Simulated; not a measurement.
# Ca2Au2Ru2H2, PBE: a self-consistent calculation at fixed positions

Program: an electronic-structure code (development build), plane waves with its own PAW datasets. The cell is a known structure type with other elements put in, then strained and with its atoms displaced. It was generated, and needn't be a real material.

## Input

Lengths are in Å, energies in eV and positions fractional. Keys for the starting density, mixing and convergence are left out.

```yaml
crystal:
  lattice:
    - [4.108026, -0.011731, 0.048068]
    - [-0.011731, 4.043537, 0.035042]
    - [0.093224, 0.067961, 7.834874]
  atoms:
    - { symbol: Ca, position: [0.245526, 0.262382, 0.142918] }
    - { symbol: Ca, position: [0.746731, 0.750269, 0.849047] }
    - { symbol: Au, position: [0.749453, 0.260456, 0.496193] }
    - { symbol: Au, position: [0.248856, 0.750373, 0.500271] }
    - { symbol: Ru, position: [0.247953, 0.232575, 0.661104] }
    - { symbol: Ru, position: [0.767631, 0.766669, 0.346356] }
    - { symbol: H, position: [0.749607, 0.241657, 0.001311] }
    - { symbol: H, position: [0.238243, 0.740234, 0.997861] }
kpoints:
  mp_grid: { grid: [5, 5, 3], shift: [0.0, 0.0, 0.0] }
magnetization:
  spin_polarized: false
scf:
  occupations: { method: fermi_dirac }
  lower_state_search: "off"
hamiltonian:
  pseudopotentials: { kind: paw }
  xc: pbe
basis:
  ecutwfc: 420
```

## Result

- Free energy: -41715.7702 eV per cell, -5214.4713 eV per atom (its zero depends on the PAW datasets)
- Energy extrapolated to zero smearing: -41715.5981 eV per cell
- Valence electrons: 92
- k-points at the start of the run: 38
- Spin: not polarised

Electrons near each atom are the smooth valence density's integral over a sphere (radii in Å: Ca 1.40, Au 1.40, Ru 1.40, H 0.66). The spheres may overlap, only waves up to 11 Å⁻¹ are summed, and the values aren't ionic charges.

| Atom | Electrons |
|---|---|
| Ca 1 | 8.45 |
| Ca 2 | 8.46 |
| Au 3 | 18.51 |
| Au 4 | 18.51 |
| Ru 5 | 15.55 |
| Ru 6 | 15.68 |
| H 7 | 0.63 |
| H 8 | 0.64 |

Long-wave Fourier components of the smooth valence density, as its integral over the cell times exp(-iG·r), in electrons:

| h k l | d, Å | Re | Im |
|---|---|---|---|
| 0 0 1 | 7.832 | -38.6 | 0.27 |
| 1 0 0 | 4.107 | 1.67 | -0.08 |
| 0 1 0 | 4.043 | 1.13 | 0.05 |
| 0 0 2 | 3.916 | 16.9 | 0.88 |
| 1 0 1 | 3.673 | 8.05 | -1.82 |
| 0 1 1 | 3.618 | 7.18 | -0.20 |
| 1 0 -1 | 3.603 | -9.40 | 0.51 |
| 0 1 -1 | 3.567 | -8.67 | -1.21 |
| 1 -1 0 | 2.890 | 5.45 | -1.14 |
| 1 1 0 | 2.873 | -5.19 | 0.52 |
| 1 0 2 | 2.868 | -28.2 | 0.88 |
| 0 1 2 | 2.838 | -27.9 | 0.67 |
| 1 0 -2 | 2.801 | 27.0 | -0.30 |
| 0 1 -2 | 2.789 | 24.7 | -0.08 |

This state isn't known to be the ground state.
